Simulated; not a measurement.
# Rb2KF6Tl, PBE: a self-consistent calculation at fixed positions

Program: an electronic-structure code (development build), plane waves with its own PAW datasets. The cell is a known structure type with other elements put in, then strained and with its atoms displaced. It was generated, and needn't be a real material.

## Input

Lengths are in Å, energies in eV and positions fractional. Keys for the starting density, mixing and convergence are left out.

```yaml
crystal:
  lattice:
    - [0.030685, 4.757902, 4.580007]
    - [4.521333, 0.07951, 4.531182]
    - [4.493375, 4.681118, 0.107469]
  atoms:
    - { symbol: Rb, position: [0.268352, 0.230819, 0.245915] }
    - { symbol: Rb, position: [0.768365, 0.797222, 0.741683] }
    - { symbol: K, position: [0.525634, 0.477185, 0.532549] }
    - { symbol: F, position: [0.815664, 0.217378, 0.200884] }
    - { symbol: F, position: [0.255487, 0.758213, 0.201148] }
    - { symbol: F, position: [0.23856, 0.788206, 0.763062] }
    - { symbol: F, position: [0.770581, 0.208242, 0.804645] }
    - { symbol: F, position: [0.224878, 0.193234, 0.76999] }
    - { symbol: F, position: [0.777826, 0.756527, 0.250103] }
    - { symbol: Tl, position: [0.012675, 0.003199, 0.98932] }
kpoints:
  mp_grid: { grid: [4, 4, 4], shift: [0.0, 0.0, 0.5] }
magnetization:
  spin_polarized: false
scf:
  occupations: { method: fermi_dirac }
  lower_state_search: "off"
hamiltonian:
  pseudopotentials: { kind: paw }
  xc: pbe
basis:
  ecutwfc: 420
```

## Result

- Free energy: -24371.4290 eV per cell, -2437.1429 eV per atom (its zero depends on the PAW datasets)
- Energy extrapolated to zero smearing: -24371.4290 eV per cell
- Valence electrons: 82
- k-points at the start of the run: 32
- Spin: not polarised

Electrons near each atom are the smooth valence density's integral over a sphere (radii in Å: Rb 1.40, K 1.40, F 0.96, Tl 1.40). The spheres may overlap, only waves up to 11 Å⁻¹ are summed, and the values aren't ionic charges.

| Atom | Electrons |
|---|---|
| Rb 1 | 7.44 |
| Rb 2 | 7.44 |
| K 3 | 7.93 |
| F 4 | 6.78 |
| F 5 | 6.70 |
| F 6 | 6.76 |
| F 7 | 6.76 |
| F 8 | 6.85 |
| F 9 | 6.70 |
| Tl 10 | 12.30 |

Long-wave Fourier components of the smooth valence density, as its integral over the cell times exp(-iG·r), in electrons:

| h k l | d, Å | Re | Im |
|---|---|---|---|
| 1 1 1 | 5.343 | 9.66 | 1.88 |
| 1 0 0 | 5.294 | 8.92 | -0.26 |
| 0 1 0 | 5.223 | 13.3 | -0.77 |
| 0 0 1 | 5.179 | 10.4 | 2.17 |
| 1 0 1 | 4.678 | 17.2 | -2.06 |
| 1 1 0 | 4.500 | 17.9 | -2.49 |
| 0 1 1 | 4.492 | 17.8 | 1.83 |
| 2 1 1 | 3.300 | 11.1 | -8.17 |
| 1 1 2 | 3.240 | 11.8 | -3.15 |
| 1 -1 0 | 3.240 | 11.6 | -0.56 |
| 1 2 1 | 3.200 | 11.8 | -3.02 |
| 0 1 -1 | 3.189 | 11.5 | -5.06 |
| 1 0 -1 | 3.158 | 11.2 | -0.57 |
| 2 1 2 | 2.831 | 3.50 | 2.49 |

This state isn't known to be the ground state.
